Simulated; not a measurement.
# Ru2O4, a composed functional: a self-consistent calculation at fixed positions

Program: an electronic-structure code (development build), plane waves with its own PAW datasets. The cell matches entry 1000058 of the Crystallography Open Database, at 1.043 times its volume per atom.

## Input

Lengths are in Å, energies in eV and positions fractional. Keys for the starting density, mixing and convergence are left out.

```yaml
crystal:
  lattice:
    - [4.560755, 0.0, 0.0]
    - [0.0, 4.560755, 0.0]
    - [0.0, 0.0, 3.149059]
  atoms:
    - { symbol: Ru, position: [0.0, 0.0, 0.0] }
    - { symbol: Ru, position: [0.5, 0.5, 0.5] }
    - { symbol: O, position: [0.3053, 0.3053, 0.0] }
    - { symbol: O, position: [0.1947, 0.8053, 0.5] }
    - { symbol: O, position: [0.6947, 0.6947, 0.0] }
    - { symbol: O, position: [0.8053, 0.1947, 0.5] }
kpoints:
  mp_grid: { grid: [4, 4, 6], shift: [0.5, 0.5, 0.0] }
magnetization:
  spin_polarized: false
scf:
  occupations: { method: fermi_dirac }
  lower_state_search: "off"
hamiltonian:
  pseudopotentials: { kind: paw }
  xc: { exchange: rpbe, correlation: none }
basis:
  ecutwfc: 420
```

## Result

- Free energy: -13888.2244 eV per cell, -2314.7041 eV per atom (its zero depends on the PAW datasets)
- Energy extrapolated to zero smearing: -13888.1584 eV per cell
- Valence electrons: 56
- k-points at the start of the run: 12
- Spin: not polarised

Electrons near each atom are the smooth valence density's integral over a sphere (radii in Å: Ru 1.40, O 0.95). The spheres may overlap, only waves up to 11 Å⁻¹ are summed, and the values aren't ionic charges.

| Atom | Electrons |
|---|---|
| Ru 1 | 15.61 |
| Ru 2 | 15.61 |
| O 3 | 5.72 |
| O 4 | 5.72 |
| O 5 | 5.72 |
| O 6 | 5.72 |

Long-wave Fourier components of the smooth valence density, as its integral over the cell times exp(-iG·r), in electrons:

| h k l | d, Å | Re | Im |
|---|---|---|---|
| 1 1 0 | 3.225 | 22.2 | 0.00 |
| 1 -1 0 | 3.225 | 22.2 | 0.00 |
| 0 1 1 | 2.591 | 11.0 | 0.00 |
| 0 1 -1 | 2.591 | 11.0 | 0.00 |
| 1 0 1 | 2.591 | 11.0 | 0.00 |
| 1 0 -1 | 2.591 | 11.0 | 0.00 |
| 0 2 0 | 2.280 | 3.32 | 0.00 |
| 2 0 0 | 2.280 | 3.32 | 0.00 |
| 1 1 1 | 2.253 | -12.2 | 0.00 |
| 1 1 -1 | 2.253 | -12.2 | 0.00 |
| 1 -1 1 | 2.253 | 12.2 | 0.00 |
| 1 -1 -1 | 2.253 | 12.2 | 0.00 |
| 1 2 0 | 2.040 | 7.54 | 0.00 |
| 1 -2 0 | 2.040 | -7.54 | 0.00 |

This state isn't known to be the ground state.
